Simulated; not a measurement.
# In3Ce3Pd3, a composed functional: a self-consistent calculation at fixed positions

Program: an electronic-structure code (development build), plane waves with its own PAW datasets. The cell is strained, with displaced atoms. It was generated, and needn't be a real material.

## Input

Lengths are in Å, energies in eV and positions fractional. Keys for the starting density, mixing and convergence are left out.

```yaml
crystal:
  lattice:
    - [4.006282, 6.730377, -0.027363]
    - [-4.04096, 6.750399, 0.028818]
    - [-0.02931, 0.000438, 4.085351]
  atoms:
    - { symbol: In, position: [0.249501, 0.750437, 0.507162] }
    - { symbol: In, position: [0.748603, 0.989559, 0.50893] }
    - { symbol: In, position: [0.999442, 0.253339, 0.501835] }
    - { symbol: Ce, position: [0.584872, 0.412718, 0.996532] }
    - { symbol: Ce, position: [0.405852, 0.001064, 0.996777] }
    - { symbol: Ce, position: [0.007913, 0.586619, 0.007834] }
    - { symbol: Pd, position: [0.331012, 0.336738, 0.492341] }
    - { symbol: Pd, position: [0.673287, 0.661649, 0.503371] }
    - { symbol: Pd, position: [0.007509, 0.997179, 0.000188] }
kpoints:
  mp_grid: { grid: [3, 3, 5], shift: [0.5, 0.5, 0.5] }
magnetization:
  spin_polarized: false
scf:
  occupations: { method: cold, width: 0.0732 }
  lower_state_search: "off"
hamiltonian:
  pseudopotentials: { kind: paw }
  xc: { exchange: { rpw86: 0.39, pbe: 0.61 }, correlation: pbe }
basis:
  ecutwfc: 420
```

## Result

- Free energy: -57621.5614 eV per cell, -6402.3957 eV per atom (its zero depends on the PAW datasets)
- Energy extrapolated to zero smearing: -57621.5580 eV per cell
- Valence electrons: 129
- k-points at the start of the run: 23
- Spin: not polarised

Electrons near each atom are the smooth valence density's integral over a sphere (radii in Å: In 1.40, Ce 1.40, Pd 1.40). The spheres may overlap, only waves up to 11 Å⁻¹ are summed, and the values aren't ionic charges.

| Atom | Electrons |
|---|---|
| In 1 | 11.53 |
| In 2 | 11.50 |
| In 3 | 11.52 |
| Ce 4 | 9.26 |
| Ce 5 | 9.26 |
| Ce 6 | 9.28 |
| Pd 7 | 17.26 |
| Pd 8 | 17.24 |
| Pd 9 | 17.28 |

Long-wave Fourier components of the smooth valence density, as its integral over the cell times exp(-iG·r), in electrons:

| h k l | d, Å | Re | Im |
|---|---|---|---|
| 0 1 0 | 6.925 | 3.63 | 0.87 |
| 1 0 0 | 6.894 | 5.51 | -1.49 |
| 1 1 0 | 6.740 | 3.96 | -0.15 |
| 0 0 1 | 4.085 | -22.0 | 0.62 |
| 1 -1 0 | 4.023 | 24.6 | 4.32 |
| 1 2 0 | 3.932 | 22.8 | 5.45 |
| 2 1 0 | 3.915 | 23.7 | -7.71 |
| 0 1 1 | 3.538 | 13.4 | 0.57 |
| 1 0 -1 | 3.533 | 13.9 | -1.16 |
| 0 1 -1 | 3.500 | 15.1 | -1.22 |
| 1 0 1 | 3.496 | 12.1 | -1.62 |
| 1 1 1 | 3.494 | 15.2 | 0.45 |
| 1 1 -1 | 3.493 | 13.9 | -1.09 |
| 0 2 0 | 3.462 | 3.45 | 1.80 |

This state isn't known to be the ground state.
